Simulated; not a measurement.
# Ba2Co2S4, r2SCAN: a self-consistent calculation at fixed positions

Program: an electronic-structure code (development build), plane waves with its own PAW datasets. The cell matches entry 1005029 of the Crystallography Open Database, at 1.000 times its volume per atom.

## Input

Lengths are in Å, energies in eV and positions fractional. Keys for the starting density, mixing and convergence are left out.

```yaml
crystal:
  lattice:
    - [4.567477, 0.0, 0.0]
    - [0.0, 4.567477, 0.0]
    - [0.0, 0.0, 8.94097621]
  atoms:
    - { symbol: Ba, position: [0.25, 0.25, 0.6975] }
    - { symbol: Ba, position: [0.75, 0.75, 0.3025] }
    - { symbol: Co, position: [0.25, 0.25, 0.0933] }
    - { symbol: Co, position: [0.75, 0.75, 0.9067] }
    - { symbol: S, position: [0.25, 0.25, 0.3488] }
    - { symbol: S, position: [0.75, 0.75, 0.6512] }
    - { symbol: S, position: [0.75, 0.25, 0.0] }
    - { symbol: S, position: [0.25, 0.75, 0.0] }
kpoints:
  mp_grid: { grid: [4, 4, 2], shift: [0.5, 0.5, 0.0] }
magnetization:
  spin_polarized: false
scf:
  occupations: { method: fermi_dirac }
  lower_state_search: "off"
hamiltonian:
  pseudopotentials: { kind: paw }
  xc: r2scan
basis:
  ecutwfc: 500
```

## Result

- Free energy: -25825.1193 eV per cell, -3228.1399 eV per atom (its zero depends on the PAW datasets)
- Energy extrapolated to zero smearing: -25825.0056 eV per cell
- Valence electrons: 78
- k-points at the start of the run: 6
- Spin: not polarised

Electrons near each atom are the smooth valence density's integral over a sphere (radii in Å: Ba 1.40, Co 1.39, S 1.32). The spheres may overlap, only waves up to 11 Å⁻¹ are summed, and the values aren't ionic charges.

| Atom | Electrons |
|---|---|
| Ba 1 | 7.34 |
| Ba 2 | 7.34 |
| Co 3 | 16.58 |
| Co 4 | 16.58 |
| S 5 | 5.38 |
| S 6 | 5.38 |
| S 7 | 5.36 |
| S 8 | 5.36 |

Long-wave Fourier components of the smooth valence density, as its integral over the cell times exp(-iG·r), in electrons:

| h k l | d, Å | Re | Im |
|---|---|---|---|
| 0 0 1 | 8.941 | 26.1 | 0.00 |
| 0 0 2 | 4.471 | 7.70 | 0.00 |
| 0 1 1 | 4.067 | -12.3 | 0.00 |
| 0 1 -1 | 4.067 | 12.3 | 0.00 |
| 1 0 1 | 4.067 | -12.3 | 0.00 |
| 1 0 -1 | 4.067 | 12.3 | 0.00 |
| 1 1 0 | 3.230 | -33.9 | 0.00 |
| 1 -1 0 | 3.230 | 33.9 | 0.00 |
| 0 1 2 | 3.195 | -22.9 | 0.00 |
| 0 1 -2 | 3.195 | 22.9 | 0.00 |
| 1 0 2 | 3.195 | -22.9 | 0.00 |
| 1 0 -2 | 3.195 | 22.9 | 0.00 |
| 1 1 1 | 3.038 | -10.3 | 0.00 |
| 1 1 -1 | 3.038 | -10.3 | 0.00 |

This state isn't known to be the ground state.
